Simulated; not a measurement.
# Li4Sn2Zn2, PBE with spin-orbit coupling: a self-consistent calculation at fixed positions

Program: an electronic-structure code (development build), plane waves with its own PAW datasets. The cell is strained, with displaced atoms. It was generated, and needn't be a real material.

## Input

Lengths are in Å, energies in eV and positions fractional. Keys for the starting density, mixing and convergence are left out.

```yaml
crystal:
  lattice:
    - [-3.383929, 0.033955, 3.349468]
    - [3.261419, 0.052006, 3.226959]
    - [0.018051, 6.594271, 0.085961]
  atoms:
    - { symbol: Li, position: [0.003284, 0.494953, 0.251718] }
    - { symbol: Li, position: [0.501567, 0.008191, 0.743837] }
    - { symbol: Li, position: [1.4e-05, 0.504706, 0.751038] }
    - { symbol: Li, position: [0.504082, 0.999759, 0.253969] }
    - { symbol: Sn, position: [0.015104, 0.997491, 0.991939] }
    - { symbol: Sn, position: [0.500122, 0.503104, 0.505657] }
    - { symbol: Zn, position: [0.006209, 0.009222, 0.500583] }
    - { symbol: Zn, position: [0.505539, 0.495592, 0.000648] }
kpoints:
  mp_grid: { grid: [4, 4, 3], shift: [0.0, 0.0, 0.0] }
magnetization:
  noncollinear: true
  spin_orbit: true
scf:
  occupations: { method: fermi_dirac, width: 0.0219 }
hamiltonian:
  pseudopotentials: { kind: paw_fr }
  xc: pbe
basis:
  ecutwfc: 420
```

## Result

- Free energy: -19511.5886 eV per cell, -2438.9486 eV per atom (its zero depends on the PAW datasets)
- Energy extrapolated to zero smearing: -19511.5844 eV per cell
- Valence electrons: 64
- k-points at the start of the run: 26
- Spin: spinor wavefunctions, with every site's spin moment under 0.01 μB

Electrons near each atom are the smooth valence density's integral over a sphere (radii in Å: Li 1.40, Sn 1.40, Zn 1.40). The spheres may overlap, only waves up to 11 Å⁻¹ are summed, and the values aren't ionic charges.

| Atom | Electrons |
|---|---|
| Li 1 | 2.74 |
| Li 2 | 2.78 |
| Li 3 | 2.78 |
| Li 4 | 2.73 |
| Sn 5 | 12.22 |
| Sn 6 | 12.23 |
| Zn 7 | 11.00 |
| Zn 8 | 10.99 |

Long-wave Fourier components of the smooth valence density, as its integral over the cell times exp(-iG·r), in electrons:

| h k l | d, Å | Re | Im |
|---|---|---|---|
| 0 0 1 | 6.593 | -0.19 | 1.06 |
| 1 0 0 | 4.761 | -0.05 | -1.05 |
| 0 1 0 | 4.587 | -0.02 | -0.61 |
| 1 0 1 | 3.886 | 0.84 | -0.02 |
| 1 0 -1 | 3.833 | 0.69 | -0.46 |
| 0 1 1 | 3.806 | 0.47 | 0.47 |
| 0 1 -1 | 3.726 | 0.41 | 0.04 |
| 1 -1 0 | 3.321 | 27.5 | -1.19 |
| 0 0 2 | 3.296 | 27.4 | 0.14 |
| 1 1 0 | 3.286 | 27.3 | -1.59 |
| 1 -1 -1 | 2.973 | -0.27 | -2.41 |
| 1 1 1 | 2.972 | 0.03 | 0.97 |
| 1 -1 1 | 2.958 | 0.38 | -1.04 |
| 1 1 -1 | 2.910 | 0.24 | -0.40 |

This state isn't known to be the ground state.
